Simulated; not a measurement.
# Na4Ag2As2, a composed functional: a self-consistent calculation at fixed positions

Program: an electronic-structure code (development build), plane waves with its own PAW datasets. The cell is strained, with displaced atoms. It was generated, and needn't be a real material.

## Input

Lengths are in Å, energies in eV and positions fractional. Keys for the starting density, mixing and convergence are left out.

```yaml
crystal:
  lattice:
    - [4.270046, 3.534194, -0.035981]
    - [4.354024, -3.634489, -0.025636]
    - [0.039186, 0.007857, -5.434327]
  atoms:
    - { symbol: Na, position: [0.687666, 0.951991, 0.72359] }
    - { symbol: Na, position: [0.283978, 0.09416, 0.225726] }
    - { symbol: Na, position: [0.978648, 0.67148, 0.299021] }
    - { symbol: Na, position: [0.056309, 0.299293, 0.755439] }
    - { symbol: Ag, position: [0.470515, 0.532044, 0.022266] }
    - { symbol: Ag, position: [0.496678, 0.521229, 0.487] }
    - { symbol: As, position: [0.206804, 0.782519, 0.759624] }
    - { symbol: As, position: [0.793294, 0.189256, 0.260932] }
kpoints:
  mp_grid: { grid: [2, 2, 2], shift: [0, 0, 0] }
magnetization:
  spin_polarized: false
scf:
  occupations: { method: fermi_dirac, width: 0.0465 }
hamiltonian:
  pseudopotentials: { kind: paw }
  xc:
    exchange: pbe
    correlation: pbe
    exx: [{ coeff: 0.271, omega: 0.887 }, { coeff: 0.067 }]
basis:
  ecutwfc: 420
```

## Result

The hybrid ran on the mesh above. Its free energy and density were then corrected to a 4×3×4 mesh, by adding the change that a PBE run showed between the two meshes.

- Free energy: -30849.8749 eV per cell, -3856.2344 eV per atom (its zero depends on the PAW datasets)
- Valence electrons: 104
- k-points at the start of the run: 8
- Spin: not polarised

Electrons near each atom are the smooth valence density's integral over a sphere (radii in Å: Na 1.40, Ag 1.40, As 1.40). The spheres may overlap, only waves up to 11 Å⁻¹ are summed, and the values aren't ionic charges.

| Atom | Electrons |
|---|---|
| Na 1 | 8.32 |
| Na 2 | 8.36 |
| Na 3 | 8.34 |
| Na 4 | 8.31 |
| Ag 5 | 18.29 |
| Ag 6 | 18.28 |
| As 7 | 14.27 |
| As 8 | 14.08 |

Long-wave Fourier components of the smooth valence density, as the integral over the cell of the density times exp(-iG·r), in electrons:

| h k l | d, Å | Re | Im |
|---|---|---|---|
| 0 1 0 | 5.576 | -17.2 | 3.58 |
| 1 0 0 | 5.449 | -15.2 | -5.49 |
| 0 0 1 | 5.434 | -2.46 | -3.33 |
| 1 1 0 | 4.311 | 35.9 | 0.93 |
| 0 1 1 | 3.905 | -14.1 | 2.44 |
| 0 1 -1 | 3.878 | 15.7 | -3.95 |
| 1 0 1 | 3.870 | 10.5 | -4.45 |
| 1 0 -1 | 3.826 | -13.2 | -8.33 |
| 1 -1 0 | 3.584 | 7.79 | 10.2 |
| 1 1 1 | 3.401 | 2.06 | -5.03 |
| 1 1 -1 | 3.354 | -0.13 | 0.52 |
| 1 -1 1 | 2.996 | -13.2 | -1.94 |
| 1 -1 -1 | 2.987 | 13.9 | 6.25 |
| 0 2 0 | 2.788 | 5.87 | -14.6 |

This state isn't known to be the ground state.
